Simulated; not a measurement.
# Se6Hf2, r2SCAN: a self-consistent calculation at fixed positions

Program: an electronic-structure code (development build), plane waves with its own PAW datasets. The cell is a known structure type with other elements put in, then strained and with its atoms displaced. It was generated, and needn't be a real material.

## Input

Lengths are in Å, energies in eV and positions fractional. Keys for the starting density, mixing and convergence are left out.

```yaml
crystal:
  lattice:
    - [5.442698, 0.011323, -0.035602]
    - [0.00789, 3.840817, 0.001329]
    - [-1.302581, 0.000722, 9.668141]
  atoms:
    - { symbol: Se, position: [0.844394, 0.735936, 0.196074] }
    - { symbol: Se, position: [0.099093, 0.303853, 0.812634] }
    - { symbol: Se, position: [0.455553, 0.729285, 0.165665] }
    - { symbol: Se, position: [0.496224, 0.210284, 0.827722] }
    - { symbol: Hf, position: [0.752949, 0.183615, 0.353887] }
    - { symbol: Hf, position: [0.319337, 0.71981, 0.664627] }
    - { symbol: Se, position: [0.748821, 0.808336, 0.554438] }
    - { symbol: Se, position: [0.230261, 0.177918, 0.473073] }
kpoints:
  mp_grid: { grid: [4, 5, 2], shift: [0.0, 0.5, 0.5] }
magnetization:
  spin_polarized: false
scf:
  occupations: { method: fermi_dirac }
  lower_state_search: "off"
hamiltonian:
  pseudopotentials: { kind: paw }
  xc: r2scan
basis:
  ecutwfc: 500
```

## Result

- Free energy: -64341.2984 eV per cell, -8042.6623 eV per atom (its zero depends on the PAW datasets)
- Energy extrapolated to zero smearing: -64341.2982 eV per cell
- Valence electrons: 148
- k-points at the start of the run: 20
- Spin: not polarised

Electrons near each atom are the smooth valence density's integral over a sphere (radii in Å: Se 1.40, Hf 1.40). The spheres may overlap, only waves up to 11 Å⁻¹ are summed, and the values aren't ionic charges.

| Atom | Electrons |
|---|---|
| Se 1 | 15.57 |
| Se 2 | 15.29 |
| Se 3 | 15.29 |
| Se 4 | 15.39 |
| Hf 5 | 24.04 |
| Hf 6 | 24.04 |
| Se 7 | 15.28 |
| Se 8 | 15.27 |

Long-wave Fourier components of the smooth valence density, as the integral over the cell of the density times exp(-iG·r), in electrons:

| h k l | d, Å | Re | Im |
|---|---|---|---|
| 0 0 1 | 9.659 | -31.3 | 4.16 |
| 1 0 0 | 5.389 | -15.6 | 1.37 |
| 1 0 -1 | 5.014 | -46.0 | 2.21 |
| 0 0 2 | 4.830 | -26.9 | -1.73 |
| 1 0 1 | 4.449 | 37.8 | -9.84 |
| 1 0 -2 | 3.877 | 19.8 | -10.9 |
| 0 1 0 | 3.841 | 10.5 | 2.72 |
| 0 1 1 | 3.570 | -6.88 | -6.19 |
| 0 1 -1 | 3.568 | -20.1 | 8.75 |
| 1 0 2 | 3.370 | -7.94 | 10.8 |
| 0 0 3 | 3.220 | -23.6 | -1.66 |
| 1 1 0 | 3.134 | -3.91 | -0.04 |
| 1 -1 0 | 3.122 | -1.72 | 22.4 |
| 1 1 -1 | 3.054 | -4.93 | 5.32 |

This state isn't known to be the ground state.
